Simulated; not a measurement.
# Si2Cu2Lu2, PBE: a self-consistent calculation at fixed positions

Program: an electronic-structure code (development build), plane waves with its own PAW datasets. The cell matches entry 1542222 of the Crystallography Open Database, at 1.014 times its volume per atom.

## Input

Lengths are in Å, energies in eV and positions fractional. Keys for the starting density, mixing and convergence are left out.

```yaml
crystal:
  lattice:
    - [2.074745, 3.593559, 0.0]
    - [-2.074745, 3.593559, 0.0]
    - [0.0, 0.0, 7.073222]
  atoms:
    - { symbol: Si, position: [0.3333, 0.3334, 0.75] }
    - { symbol: Si, position: [0.6666, 0.6667, 0.25] }
    - { symbol: Cu, position: [0.3333, 0.3334, 0.25] }
    - { symbol: Cu, position: [0.6666, 0.6667, 0.75] }
    - { symbol: Lu, position: [0.0, 0.0, 0.0] }
    - { symbol: Lu, position: [0.0, 0.0, 0.5] }
kpoints:
  mp_grid: { grid: [5, 5, 3], shift: [0.0, 0.0, 0.5] }
magnetization:
  spin_polarized: false
scf:
  occupations: { method: fermi_dirac }
  lower_state_search: "off"
hamiltonian:
  pseudopotentials: { kind: paw }
  xc: pbe
basis:
  ecutwfc: 420
```

## Result

- Free energy: -43990.6312 eV per cell, -7331.7719 eV per atom (its zero depends on the PAW datasets)
- Energy extrapolated to zero smearing: -43990.5939 eV per cell
- Valence electrons: 96
- k-points at the start of the run: 18
- Spin: not polarised

Electrons near each atom are the smooth valence density's integral over a sphere (radii in Å: Si 1.40, Cu 1.40, Lu 1.40). The spheres may overlap, only waves up to 11 Å⁻¹ are summed, and the values aren't ionic charges.

| Atom | Electrons |
|---|---|
| Si 1 | 3.49 |
| Si 2 | 3.49 |
| Cu 3 | 18.82 |
| Cu 4 | 18.82 |
| Lu 5 | 22.90 |
| Lu 6 | 22.90 |

Long-wave Fourier components of the smooth valence density, as its integral over the cell times exp(-iG·r), in electrons:

| h k l | d, Å | Re | Im |
|---|---|---|---|
| 0 1 0 | 3.594 | 20.4 | 0.01 |
| 1 0 0 | 3.594 | 20.4 | -0.01 |
| 1 1 0 | 3.594 | 20.4 | 0.00 |
| 0 0 2 | 3.537 | 3.05 | 0.00 |
| 0 1 1 | 3.204 | -23.7 | 0.01 |
| 0 1 -1 | 3.204 | 23.7 | -0.01 |
| 1 0 1 | 3.204 | -23.7 | -0.01 |
| 1 0 -1 | 3.204 | 23.7 | 0.01 |
| 1 1 1 | 3.204 | 23.7 | 0.00 |
| 1 1 -1 | 3.204 | -23.7 | 0.00 |
| 0 1 2 | 2.521 | 44.4 | 0.00 |
| 0 1 -2 | 2.521 | 44.4 | 0.00 |
| 1 0 2 | 2.521 | 44.4 | 0.00 |
| 1 0 -2 | 2.521 | 44.4 | 0.00 |

This state isn't known to be the ground state.
